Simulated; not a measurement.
# La9In3K4Li2Al2F12, revPBE: a self-consistent calculation at fixed positions

Program: an electronic-structure code (development build), plane waves with its own PAW datasets. The cell is a stack of two films. It was generated, and needn't be a real material.

## Input

Lengths are in Å, energies in eV and positions fractional. Keys for the starting density, mixing and convergence are left out.

```yaml
crystal:
  lattice:
    - [5.470962, 0.026894, 0.02464]
    - [0.026894, 5.503069, 0.011097]
    - [0.106074, 0.047772, 23.723256]
  atoms:
    - { symbol: La, position: [0.920904, 0.643908, 0.15359] }
    - { symbol: La, position: [0.923957, 0.645429, 0.3614] }
    - { symbol: La, position: [0.926439, 0.640842, 0.557475] }
    - { symbol: La, position: [0.915334, 0.131726, 0.051672] }
    - { symbol: La, position: [0.923212, 0.131038, 0.254221] }
    - { symbol: La, position: [0.925081, 0.134043, 0.458884] }
    - { symbol: La, position: [0.423676, 0.143278, 0.157467] }
    - { symbol: La, position: [0.436438, 0.126291, 0.356749] }
    - { symbol: La, position: [0.41633, 0.145811, 0.565599] }
    - { symbol: In, position: [0.408331, 0.642805, 0.048108] }
    - { symbol: In, position: [0.428492, 0.641293, 0.256728] }
    - { symbol: In, position: [0.41945, 0.61065, 0.464533] }
    - { symbol: K, position: [0.84909, 0.645326, 0.759291] }
    - { symbol: K, position: [0.352683, 0.163791, 0.943864] }
    - { symbol: K, position: [0.362261, 0.141527, 0.76143] }
    - { symbol: K, position: [0.830784, 0.663066, 0.945526] }
    - { symbol: Li, position: [0.857444, 0.147383, 0.668855] }
    - { symbol: Li, position: [0.354025, 0.634276, 0.857358] }
    - { symbol: Al, position: [0.377446, 0.633752, 0.668134] }
    - { symbol: Al, position: [0.870059, 0.168377, 0.85248] }
    - { symbol: F, position: [0.586046, 0.42901, 0.667158] }
    - { symbol: F, position: [0.093699, 0.921854, 0.85611] }
    - { symbol: F, position: [0.585256, 0.882926, 0.669771] }
    - { symbol: F, position: [0.092017, 0.388601, 0.850126] }
    - { symbol: F, position: [0.132097, 0.893918, 0.665307] }
    - { symbol: F, position: [0.61486, 0.38737, 0.853525] }
    - { symbol: F, position: [0.121736, 0.424058, 0.66192] }
    - { symbol: F, position: [0.629771, 0.915751, 0.854847] }
    - { symbol: F, position: [0.370482, 0.646912, 0.752293] }
    - { symbol: F, position: [0.85534, 0.13133, 0.939562] }
    - { symbol: F, position: [0.846599, 0.170159, 0.775617] }
    - { symbol: F, position: [0.375183, 0.655326, 0.949994] }
kpoints:
  mp_grid: { grid: [4, 3, 1], shift: [0.0, 0.5, 0.0] }
magnetization:
  spin_polarized: false
scf:
  occupations: { method: fermi_dirac }
  lower_state_search: "off"
hamiltonian:
  pseudopotentials: { kind: paw }
  xc: revpbe
total_charge: 1
basis:
  ecutwfc: 420
```

## Result

- Free energy: -90532.6676 eV per cell, -2829.1459 eV per atom (its zero depends on the PAW datasets)
- Energy extrapolated to zero smearing: -90532.3222 eV per cell
- Valence electrons: 269
- k-points at the start of the run: 7
- Spin: not polarised

Electrons near each atom are the smooth valence density's integral over a sphere (radii in Å: La 1.40, In 1.40, K 1.40, Li 1.40, Al 1.40, F 0.96). The spheres may overlap, only waves up to 11 Å⁻¹ are summed, and the values aren't ionic charges.

| Atom | Electrons |
|---|---|
| La 1 | 8.20 |
| La 2 | 8.19 |
| La 3 | 8.17 |
| La 4 | 8.17 |
| La 5 | 8.23 |
| La 6 | 8.24 |
| La 7 | 8.20 |
| La 8 | 8.19 |
| La 9 | 8.15 |
| In 10 | 11.34 |
| In 11 | 11.38 |
| In 12 | 11.38 |
| K 13 | 7.84 |
| K 14 | 7.86 |
| K 15 | 7.84 |
| K 16 | 7.88 |
| Li 17 | 2.79 |
| Li 18 | 3.02 |
| Al 19 | 4.45 |
| Al 20 | 4.16 |
| F 21 | 6.84 |
| F 22 | 6.77 |
| F 23 | 6.77 |
| F 24 | 6.80 |
| F 25 | 6.73 |
| F 26 | 6.77 |
| F 27 | 6.75 |
| F 28 | 6.75 |
| F 29 | 6.73 |
| F 30 | 6.72 |
| F 31 | 6.77 |
| F 32 | 6.70 |

Long-wave Fourier components of the smooth valence density, as its integral over the cell times exp(-iG·r), in electrons:

| h k l | d, Å | Re | Im |
|---|---|---|---|
| 0 0 1 | 23.722 | 12.9 | 35.4 |
| 0 0 2 | 11.861 | -13.0 | 13.3 |
| 0 0 3 | 7.907 | -0.02 | 3.79 |
| 0 0 4 | 5.931 | -0.64 | 13.4 |
| 0 1 0 | 5.503 | -6.27 | 7.67 |
| 1 0 0 | 5.471 | -11.3 | -3.30 |
| 0 1 1 | 5.365 | 8.41 | 0.08 |
| 0 1 -1 | 5.356 | -0.07 | -1.97 |
| 1 0 1 | 5.341 | -1.65 | 5.30 |
| 1 0 -1 | 5.320 | 2.37 | 1.77 |
| 0 1 2 | 4.999 | 2.14 | 6.40 |
| 1 0 2 | 4.985 | -6.37 | 0.25 |
| 0 1 -2 | 4.984 | -7.14 | -1.16 |
| 1 0 -2 | 4.951 | 6.85 | -4.74 |

This state isn't known to be the ground state.
